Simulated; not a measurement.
# Mg2Si2Ce, r2SCAN: a self-consistent calculation at fixed positions

Program: an electronic-structure code (development build), plane waves with its own PAW datasets. The cell is strained, with displaced atoms. It was generated, and needn't be a real material.

## Input

Lengths are in Å, energies in eV and positions fractional. Keys for the starting density, mixing and convergence are left out.

```yaml
crystal:
  lattice:
    - [4.234156, 0.011076, 0.017868]
    - [0.011076, 4.238618, 0.022983]
    - [0.024238, 0.031176, 5.75642]
  atoms:
    - { symbol: Mg, position: [0.05, 0.537162, 0.493338] }
    - { symbol: Mg, position: [0.486876, 0.010074, 0.509267] }
    - { symbol: Si, position: [0.51197, 0.434458, 0.21231] }
    - { symbol: Si, position: [0.503888, 0.539141, 0.761601] }
    - { symbol: Ce, position: [0.970364, 0.951106, 0.022665] }
kpoints:
  mp_grid: { grid: [4, 4, 3], shift: [0.5, 0.0, 0.5] }
magnetization:
  spin_polarized: false
scf:
  occupations: { method: fermi_dirac }
  lower_state_search: standard
hamiltonian:
  pseudopotentials: { kind: paw }
  xc: r2scan
basis:
  ecutwfc: 500
```

## Result

- Free energy: -11721.7456 eV per cell, -2344.3491 eV per atom (its zero depends on the PAW datasets)
- Energy extrapolated to zero smearing: -11721.6615 eV per cell
- Valence electrons: 40
- k-points at the start of the run: 24
- Spin: not polarised

Electrons near each atom are the smooth valence density's integral over a sphere (radii in Å: Mg 1.40, Si 1.40, Ce 1.40). The spheres may overlap, only waves up to 11 Å⁻¹ are summed, and the values aren't ionic charges.

| Atom | Electrons |
|---|---|
| Mg 1 | 9.20 |
| Mg 2 | 9.22 |
| Si 3 | 3.36 |
| Si 4 | 3.40 |
| Ce 5 | 9.27 |

Long-wave Fourier components of the smooth valence density, as its integral over the cell times exp(-iG·r), in electrons:

| h k l | d, Å | Re | Im |
|---|---|---|---|
| 0 0 1 | 5.756 | -7.95 | -1.06 |
| 0 1 0 | 4.238 | 2.85 | 3.22 |
| 1 0 0 | 4.234 | 2.24 | -1.64 |
| 0 1 1 | 3.431 | 3.91 | 0.14 |
| 1 0 1 | 3.424 | 5.41 | 2.46 |
| 1 0 -1 | 3.397 | 5.02 | 5.56 |
| 0 1 -1 | 3.396 | 5.21 | 0.42 |
| 1 1 0 | 3.003 | -7.15 | 5.81 |
| 1 -1 0 | 2.988 | -7.68 | -1.25 |
| 0 0 2 | 2.878 | 15.9 | -1.76 |
| 1 1 1 | 2.678 | 16.6 | -2.26 |
| 1 -1 -1 | 2.654 | 17.4 | 0.44 |
| 1 -1 1 | 2.650 | 16.4 | -0.57 |
| 1 1 -1 | 2.648 | 14.8 | -1.15 |

This state isn't known to be the ground state.
